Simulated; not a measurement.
# O8Li2Fe2P2, PBE: a self-consistent calculation at fixed positions

Program: an electronic-structure code (development build), plane waves with its own PAW datasets. The cell is disordered. It was generated, and needn't be a real material.

## Input

Lengths are in Å, energies in eV and positions fractional. Keys for the starting density, mixing and convergence are left out.

```yaml
crystal:
  lattice:
    - [6.0495, 0.105302, 0.407449]
    - [0.381337, 4.569576, 0.064447]
    - [-1.024502, -0.053998, 5.508187]
  atoms:
    - { symbol: O, position: [0.995162, 0.51928, 0.941477] }
    - { symbol: O, position: [0.345634, 0.884824, 0.835446] }
    - { symbol: O, position: [0.133504, 0.340736, 0.363902] }
    - { symbol: O, position: [0.897895, 0.787931, 0.708346] }
    - { symbol: Li, position: [0.874811, 0.265862, 0.609509] }
    - { symbol: Li, position: [0.776419, 0.823088, 0.155076] }
    - { symbol: Fe, position: [0.497074, 0.282283, 0.288501] }
    - { symbol: Fe, position: [0.162382, 0.826729, 0.455869] }
    - { symbol: P, position: [0.10414, 0.084997, 0.044125] }
    - { symbol: P, position: [0.571062, 0.688078, 0.604562] }
    - { symbol: O, position: [0.404286, 0.821676, 0.1681] }
    - { symbol: O, position: [0.519203, 0.555376, 0.953741] }
    - { symbol: O, position: [0.768462, 0.289524, 0.012751] }
    - { symbol: O, position: [0.323078, 0.25626, 0.707545] }
kpoints:
  mp_grid: { grid: [3, 4, 3], shift: [0.0, 0.0, 0.0] }
magnetization:
  spin_polarized: false
scf:
  occupations: { method: fermi_dirac }
  lower_state_search: "off"
hamiltonian:
  pseudopotentials: { kind: paw }
  xc: pbe
basis:
  ecutwfc: 420
```

## Result

- Free energy: -15395.2005 eV per cell, -1099.6572 eV per atom (its zero depends on the PAW datasets)
- Energy extrapolated to zero smearing: -15394.9304 eV per cell
- Valence electrons: 96
- k-points at the start of the run: 19
- Spin: not polarised

Electrons near each atom are the smooth valence density's integral over a sphere (radii in Å: O 0.95, Li 1.40, Fe 1.40, P 1.39). The spheres may overlap, only waves up to 11 Å⁻¹ are summed, and the values aren't ionic charges.

| Atom | Electrons |
|---|---|
| O 1 | 5.39 |
| O 2 | 5.45 |
| O 3 | 5.44 |
| O 4 | 5.44 |
| Li 5 | 2.81 |
| Li 6 | 2.79 |
| Fe 7 | 15.13 |
| Fe 8 | 15.24 |
| P 9 | 4.38 |
| P 10 | 4.28 |
| O 11 | 5.47 |
| O 12 | 5.42 |
| O 13 | 5.42 |
| O 14 | 5.29 |

Long-wave Fourier components of the smooth valence density, as its integral over the cell times exp(-iG·r), in electrons:

| h k l | d, Å | Re | Im |
|---|---|---|---|
| 1 0 0 | 5.992 | -6.41 | -16.1 |
| 0 0 1 | 5.565 | -2.27 | -7.54 |
| 0 1 0 | 4.562 | -1.27 | 0.62 |
| 1 0 -1 | 4.336 | -1.99 | 3.34 |
| 1 0 1 | 3.860 | -9.73 | 23.2 |
| 1 1 0 | 3.820 | 9.77 | 1.26 |
| 0 1 1 | 3.530 | -17.6 | -3.71 |
| 0 1 -1 | 3.527 | 3.03 | -4.01 |
| 1 -1 0 | 3.466 | -3.79 | -18.8 |
| 1 1 -1 | 3.263 | -11.5 | -3.97 |
| 1 1 1 | 3.047 | 3.18 | -16.7 |
| 1 -1 -1 | 3.036 | 0.99 | 6.11 |
| 2 0 0 | 2.996 | 8.38 | 1.40 |
| 1 -1 1 | 2.856 | -7.25 | 11.9 |

This state isn't known to be the ground state.
